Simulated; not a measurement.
# N8, PBE: a self-consistent calculation at fixed positions

Program: an electronic-structure code (development build), plane waves with its own PAW datasets. The cell is strained, with displaced atoms. It was generated, and needn't be a real material.

## Input

Lengths are in Å, energies in eV and positions fractional. Keys for the starting density, mixing and convergence are left out.

```yaml
crystal:
  lattice:
    - [5.84599566, 0.05583277, 0.08029625]
    - [0.05583277, 5.62743891, -0.03515693]
    - [0.08029625, -0.03515693, 5.70163202]
  atoms:
    - { symbol: "N", position: [0.05429852, 0.05302861, 0.04895271] }
    - { symbol: "N", position: [0.44565431, 0.94903347, 0.54832245] }
    - { symbol: "N", position: [0.55786423, 0.44386011, 0.95013262] }
    - { symbol: "N", position: [0.94914106, 0.55698553, 0.44290781] }
    - { symbol: "N", position: [0.94877955, 0.94602929, 0.94227452] }
    - { symbol: "N", position: [0.55479319, 0.05066893, 0.45283463] }
    - { symbol: "N", position: [0.44745607, 0.5609735, 0.05909368] }
    - { symbol: "N", position: [0.04842985, 0.43709878, 0.5653596] }
kpoints:
  mp_grid: { grid: [3, 3, 3], shift: [0.5, 0.0, 0.0] }
magnetization:
  spin_polarized: false
scf:
  occupations: { method: fermi_dirac }
  lower_state_search: "off"
hamiltonian:
  pseudopotentials: { kind: paw }
  xc: pbe
basis:
  ecutwfc: 420
```

## Result

- Free energy: -3071.3405 eV per cell, -383.9176 eV per atom (its zero depends on the PAW datasets)
- Energy extrapolated to zero smearing: -3071.3405 eV per cell
- Valence electrons: 40
- k-points at the start of the run: 14
- Spin: not polarised

Electrons near each atom are the smooth valence density's integral over a sphere (radii in Å: N 1.02). The spheres may overlap, only waves up to 11 Å⁻¹ are summed, and the values aren't ionic charges.

| Atom | Electrons |
|---|---|
| N 1 | 5.65 |
| N 2 | 5.86 |
| N 3 | 5.56 |
| N 4 | 5.38 |
| N 5 | 5.65 |
| N 6 | 5.86 |
| N 7 | 5.56 |
| N 8 | 5.37 |

Long-wave Fourier components of the smooth valence density, as its integral over the cell times exp(-iG·r), in electrons:

| h k l | d, Å | Re | Im |
|---|---|---|---|
| 1 0 0 | 5.843 | 0.13 | 0.13 |
| 0 0 1 | 5.700 | 0.03 | 0.23 |
| 0 1 0 | 5.626 | 0.32 | 0.01 |
| 1 0 1 | 4.138 | 0.20 | 0.54 |
| 1 1 0 | 4.093 | 0.01 | -0.49 |
| 0 1 -1 | 4.030 | -0.74 | -0.08 |
| 1 0 -1 | 4.024 | 0.30 | -0.61 |
| 1 -1 0 | 4.014 | -0.17 | -0.03 |
| 0 1 1 | 3.979 | 0.14 | 0.40 |
| 1 1 1 | 3.341 | 23.4 | -0.35 |
| 1 -1 1 | 3.326 | 23.1 | -0.26 |
| 1 1 -1 | 3.309 | 23.2 | 0.09 |
| 1 -1 -1 | 3.239 | 22.8 | -0.07 |
| 2 0 0 | 2.922 | 19.7 | -0.19 |

This state isn't known to be the ground state.
